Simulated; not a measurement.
# DyNi2Si2, a composed functional: a self-consistent calculation at fixed positions

Program: an electronic-structure code (development build), plane waves with its own PAW datasets. The cell is a known structure type with other elements put in, at an estimated volume. It was generated, and needn't be a real material.

## Input

Lengths are in Å, energies in eV and positions fractional. Keys for the starting density, mixing and convergence are left out.

```yaml
crystal:
  lattice:
    - [0.0, 3.99943322, 0.0]
    - [3.99943322, 0.0, 0.0]
    - [1.99971661, 1.99971661, -4.83966788]
  atoms:
    - { symbol: Dy, position: [0.0, 0.0, 0.0] }
    - { symbol: Ni, position: [0.75, 0.25, 0.5] }
    - { symbol: Ni, position: [0.25, 0.75, 0.5] }
    - { symbol: Si, position: [0.3745, 0.3745, 0.251] }
    - { symbol: Si, position: [0.6255, 0.6255, 0.749] }
kpoints:
  mp_grid: { grid: [5, 5, 4], shift: [0.0, 0.0, 0.5] }
magnetization:
  spin_polarized: false
scf:
  occupations: { method: fermi_dirac }
  lower_state_search: "off"
hamiltonian:
  pseudopotentials: { kind: paw }
  xc: { exchange: b88, correlation: lyp }
basis:
  ecutwfc: 420
```

## Result

- Free energy: -23602.6758 eV per cell, -4720.5352 eV per atom (its zero depends on the PAW datasets)
- Energy extrapolated to zero smearing: -23602.2902 eV per cell
- Valence electrons: 64
- k-points at the start of the run: 30
- Spin: not polarised

Electrons near each atom are the smooth valence density's integral over a sphere (radii in Å: Dy 1.40, Ni 1.38, Si 1.40). The spheres may overlap, only waves up to 11 Å⁻¹ are summed, and the values aren't ionic charges.

| Atom | Electrons |
|---|---|
| Dy 1 | 17.95 |
| Ni 2 | 17.89 |
| Ni 3 | 17.89 |
| Si 4 | 3.69 |
| Si 5 | 3.69 |

Long-wave Fourier components of the smooth valence density, as its integral over the cell times exp(-iG·r), in electrons:

| h k l | d, Å | Re | Im |
|---|---|---|---|
| 0 0 1 | 4.840 | -15.8 | 0.00 |
| 0 1 0 | 3.696 | 11.9 | 0.00 |
| 0 1 1 | 3.696 | 11.9 | 0.00 |
| 1 0 0 | 3.696 | 11.9 | 0.00 |
| 1 0 1 | 3.696 | 11.9 | 0.00 |
| 1 1 1 | 2.828 | -12.6 | 0.00 |
| 1 -1 0 | 2.828 | -12.6 | 0.00 |
| 0 1 2 | 2.511 | 11.8 | 0.00 |
| 0 1 -1 | 2.511 | 11.8 | 0.00 |
| 1 0 2 | 2.511 | 11.8 | 0.00 |
| 1 0 -1 | 2.511 | 11.8 | 0.00 |
| 1 1 0 | 2.442 | 35.0 | 0.00 |
| 1 1 2 | 2.442 | 35.0 | 0.00 |
| 1 -1 1 | 2.442 | 35.0 | 0.00 |

A later search on this cell and these settings reached a state 1.4 meV per atom lower, so the state above isn't the ground state.
